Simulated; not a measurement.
# BaMoP2O8, r2SCAN with spin-orbit coupling: a self-consistent calculation at fixed positions

Program: an electronic-structure code (development build), plane waves with its own PAW datasets. The cell matches entry 1001653 of the Crystallography Open Database, at 0.992 times its volume per atom.

## Input

Lengths are in Å, energies in eV and positions fractional. Keys for the starting density, mixing and convergence are left out.

```yaml
crystal:
  lattice:
    - [4.094382, 2.630707, 0.0]
    - [4.094382, -2.630707, 0.0]
    - [0.649277, 0.0, -7.767747]
  atoms:
    - { symbol: Ba, position: [0.0, 0.0, 0.0] }
    - { symbol: Mo, position: [0.0, 0.0, 0.5] }
    - { symbol: P, position: [0.6294, 0.6294, 0.7101] }
    - { symbol: P, position: [0.3706, 0.3706, 0.2899] }
    - { symbol: O, position: [0.2852, 0.7632, 0.6877] }
    - { symbol: O, position: [0.2368, 0.7148, 0.3123] }
    - { symbol: O, position: [0.7148, 0.2368, 0.3123] }
    - { symbol: O, position: [0.7632, 0.2852, 0.6877] }
    - { symbol: O, position: [0.7652, 0.7652, 0.5608] }
    - { symbol: O, position: [0.2348, 0.2348, 0.4392] }
    - { symbol: O, position: [0.6862, 0.6862, 0.8878] }
    - { symbol: O, position: [0.3138, 0.3138, 0.1122] }
kpoints:
  mp_grid: { grid: [4, 4, 3], shift: [0.5, 0.5, 0.0] }
magnetization:
  noncollinear: true
  spin_orbit: true
scf:
  occupations: { method: fermi_dirac }
hamiltonian:
  pseudopotentials: { kind: paw_fr }
  xc: r2scan
basis:
  ecutwfc: 500
```

## Result

- Free energy: -16988.7192 eV per cell, -1415.7266 eV per atom (its zero depends on the PAW datasets)
- Energy extrapolated to zero smearing: -16988.5988 eV per cell
- Valence electrons: 82
- k-points at the start of the run: 16
- Spin: spinor wavefunctions, with every site's spin moment under 0.01 μB

Electrons near each atom are the smooth valence density's integral over a sphere (radii in Å: Ba 1.40, Mo 1.40, P 1.39, O 0.95). The spheres may overlap, only waves up to 11 Å⁻¹ are summed, and the values aren't ionic charges.

| Atom | Electrons |
|---|---|
| Ba 1 | 7.31 |
| Mo 2 | 13.11 |
| P 3 | 9.93 |
| P 4 | 9.93 |
| O 5 | 5.97 |
| O 6 | 5.97 |
| O 7 | 5.97 |
| O 8 | 5.97 |
| O 9 | 5.98 |
| O 10 | 5.98 |
| O 11 | 5.93 |
| O 12 | 5.93 |

Long-wave Fourier components of the smooth valence density, as its integral over the cell times exp(-iG·r), in electrons:

| h k l | d, Å | Re | Im |
|---|---|---|---|
| 0 0 1 | 7.768 | -17.0 | 0.00 |
| 0 1 0 | 4.422 | 7.40 | 0.00 |
| 1 0 0 | 4.422 | 7.40 | 0.00 |
| 1 1 0 | 4.080 | 17.0 | 0.00 |
| 0 1 1 | 3.920 | -20.5 | 0.00 |
| 1 0 1 | 3.920 | -20.5 | 0.00 |
| 0 0 2 | 3.884 | 4.69 | 0.00 |
| 0 1 -1 | 3.770 | 6.30 | 0.00 |
| 1 0 -1 | 3.770 | 6.30 | 0.00 |
| 1 1 1 | 3.743 | 6.09 | 0.00 |
| 1 1 -1 | 3.494 | -20.8 | 0.00 |
| 0 1 2 | 2.986 | 12.6 | 0.00 |
| 1 0 2 | 2.986 | 12.6 | 0.00 |
| 1 1 2 | 2.938 | -6.14 | 0.00 |

A later search on this cell and these settings reached a state 65 meV per atom lower, so the state above isn't the ground state.
